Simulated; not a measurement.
# Yb4Co8, r2SCAN: a self-consistent calculation at fixed positions

Program: an electronic-structure code (development build), plane waves with its own PAW datasets. The cell is strained, with displaced atoms. It was generated, and needn't be a real material.

## Input

Lengths are in Å, energies in eV and positions fractional. Keys for the starting density, mixing and convergence are left out.

```yaml
crystal:
  lattice:
    - [-3.52688, 0.090564, 3.509411]
    - [3.480681, 0.039853, 3.463211]
    - [-0.050711, 7.093766, 0.130417]
  atoms:
    - { symbol: Yb, position: [0.021543, 0.964786, 0.986306] }
    - { symbol: Yb, position: [0.508302, 0.511407, 0.506827] }
    - { symbol: Yb, position: [0.01051, 0.506874, 0.258633] }
    - { symbol: Yb, position: [0.50548, 0.994406, 0.731646] }
    - { symbol: Co, position: [0.982129, 0.259664, 0.60865] }
    - { symbol: Co, position: [0.479566, 0.760464, 0.137664] }
    - { symbol: Co, position: [0.241009, 0.540973, 0.861606] }
    - { symbol: Co, position: [0.739226, 0.006824, 0.400835] }
    - { symbol: Co, position: [0.253111, 0.001546, 0.355754] }
    - { symbol: Co, position: [0.754866, 0.502824, 0.898674] }
    - { symbol: Co, position: [0.012212, 0.770053, 0.632938] }
    - { symbol: Co, position: [0.511508, 0.234049, 0.112842] }
kpoints:
  mp_grid: { grid: [4, 4, 3], shift: [0.0, 0.5, 0.0] }
magnetization:
  spin_polarized: false
scf:
  occupations: { method: fermi_dirac, width: 0.0299 }
  lower_state_search: "off"
hamiltonian:
  pseudopotentials: { kind: paw }
  xc: r2scan
basis:
  ecutwfc: 500
```

## Result

- Free energy: -96272.3398 eV per cell, -8022.6950 eV per atom (its zero depends on the PAW datasets)
- Energy extrapolated to zero smearing: -96272.2864 eV per cell
- Valence electrons: 232
- k-points at the start of the run: 24
- Spin: not polarised

Electrons near each atom are the smooth valence density's integral over a sphere (radii in Å: Yb 1.40, Co 1.39). The spheres may overlap, only waves up to 11 Å⁻¹ are summed, and the values aren't ionic charges.

| Atom | Electrons |
|---|---|
| Yb 1 | 22.37 |
| Yb 2 | 22.27 |
| Yb 3 | 22.24 |
| Yb 4 | 22.34 |
| Co 5 | 16.94 |
| Co 6 | 17.02 |
| Co 7 | 16.96 |
| Co 8 | 17.00 |
| Co 9 | 17.00 |
| Co 10 | 16.89 |
| Co 11 | 17.06 |
| Co 12 | 16.85 |

Long-wave Fourier components of the smooth valence density, as the integral over the cell of the density times exp(-iG·r), in electrons:

| h k l | d, Å | Re | Im |
|---|---|---|---|
| 0 0 1 | 7.090 | -4.11 | 1.91 |
| 1 0 0 | 4.973 | -0.17 | -2.68 |
| 0 1 0 | 4.910 | 3.53 | 10.8 |
| 1 0 1 | 4.143 | -2.93 | -0.88 |
| 0 1 1 | 4.067 | -6.94 | 5.08 |
| 0 1 -1 | 4.006 | 0.24 | 6.68 |
| 1 0 -1 | 4.003 | 3.34 | -9.20 |
| 0 0 2 | 3.545 | 4.42 | -1.84 |
| 1 -1 0 | 3.503 | -13.8 | -5.21 |
| 1 1 0 | 3.484 | 5.14 | 0.78 |
| 1 1 1 | 3.174 | -2.97 | 7.92 |
| 1 -1 1 | 3.158 | -3.53 | -11.6 |
| 1 -1 -1 | 3.123 | 0.05 | -16.3 |
| 1 1 -1 | 3.082 | 7.93 | -4.54 |

This state isn't known to be the ground state. Spin polarisation was switched off, and a magnetic state may lie much lower.
